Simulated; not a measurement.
# HGeSrGaHfLi2F6, a composed functional: a self-consistent calculation at fixed positions

Program: an electronic-structure code (development build), plane waves with its own PAW datasets. The cell is a stack of two films. It was generated, and needn't be a real material.

## Input

Lengths are in Å, energies in eV and positions fractional. Keys for the starting density, mixing and convergence are left out.

```yaml
crystal:
  lattice:
    - [4.574607, -0.023445, 0.01034]
    - [-0.026346, 5.133562, -0.0057]
    - [0.020137, -0.009878, 8.812744]
  atoms:
    - { symbol: H, position: [0.449898, 0.55958, 0.073816] }
    - { symbol: Ge, position: [0.473855, 0.115517, 0.33281] }
    - { symbol: Sr, position: [0.967124, 0.649176, 0.201466] }
    - { symbol: Ga, position: [0.452544, 0.261562, 0.061874] }
    - { symbol: Hf, position: [0.922277, 0.050134, 0.54289] }
    - { symbol: Li, position: [0.420279, 0.548792, 0.701699] }
    - { symbol: Li, position: [0.434879, 0.008399, 0.867755] }
    - { symbol: F, position: [0.17888, 0.697297, 0.500405] }
    - { symbol: F, position: [0.185678, 0.70856, 0.872979] }
    - { symbol: F, position: [0.159292, 0.194977, 0.678687] }
    - { symbol: F, position: [0.728953, 0.345832, 0.875] }
    - { symbol: F, position: [0.65364, 0.924417, 0.685066] }
    - { symbol: F, position: [0.660639, 0.416313, 0.531229] }
kpoints:
  mp_grid: { grid: [4, 4, 2], shift: [0.0, 0.0, 0.5] }
magnetization:
  spin_polarized: false
scf:
  occupations: { method: fermi_dirac, width: 0.0118 }
  lower_state_search: "off"
hamiltonian:
  pseudopotentials: { kind: paw }
  xc: { exchange: b88, correlation: lyp }
basis:
  ecutwfc: 420
```

## Result

- Free energy: -32700.2369 eV per cell, -2515.4028 eV per atom (its zero depends on the PAW datasets)
- Energy extrapolated to zero smearing: -32700.2369 eV per cell
- Valence electrons: 112
- k-points at the start of the run: 16
- Spin: not polarised

Electrons near each atom are the smooth valence density's integral over a sphere (radii in Å: H 0.66, Ge 1.40, Sr 1.40, Ga 1.40, Hf 1.40, Li 1.40, F 0.96). The spheres may overlap, only waves up to 11 Å⁻¹ are summed, and the values aren't ionic charges.

| Atom | Electrons |
|---|---|
| H 1 | 0.73 |
| Ge 2 | 12.88 |
| Sr 3 | 7.96 |
| Ga 4 | 12.25 |
| Hf 5 | 24.59 |
| Li 6 | 2.96 |
| Li 7 | 3.38 |
| F 8 | 6.68 |
| F 9 | 6.68 |
| F 10 | 6.86 |
| F 11 | 6.66 |
| F 12 | 6.81 |
| F 13 | 6.68 |

Long-wave Fourier components of the smooth valence density, as its integral over the cell times exp(-iG·r), in electrons:

| h k l | d, Å | Re | Im |
|---|---|---|---|
| 0 0 1 | 8.813 | -23.7 | 9.60 |
| 0 1 0 | 5.133 | 18.9 | -18.6 |
| 1 0 0 | 4.574 | -0.82 | 3.79 |
| 0 1 -1 | 4.440 | -21.4 | -2.97 |
| 0 1 1 | 4.431 | -25.3 | 4.75 |
| 0 0 2 | 4.406 | 16.5 | -10.6 |
| 1 0 1 | 4.068 | -22.7 | -0.28 |
| 1 0 -1 | 4.053 | -15.1 | -20.3 |
| 1 -1 0 | 3.433 | -2.98 | -11.7 |
| 1 1 0 | 3.398 | 14.9 | 21.8 |
| 0 1 -2 | 3.347 | 8.02 | -3.07 |
| 0 1 2 | 3.340 | -2.00 | -12.1 |
| 1 -1 1 | 3.204 | -31.1 | -12.3 |
| 1 -1 -1 | 3.193 | 9.09 | -24.8 |

This state isn't known to be the ground state.
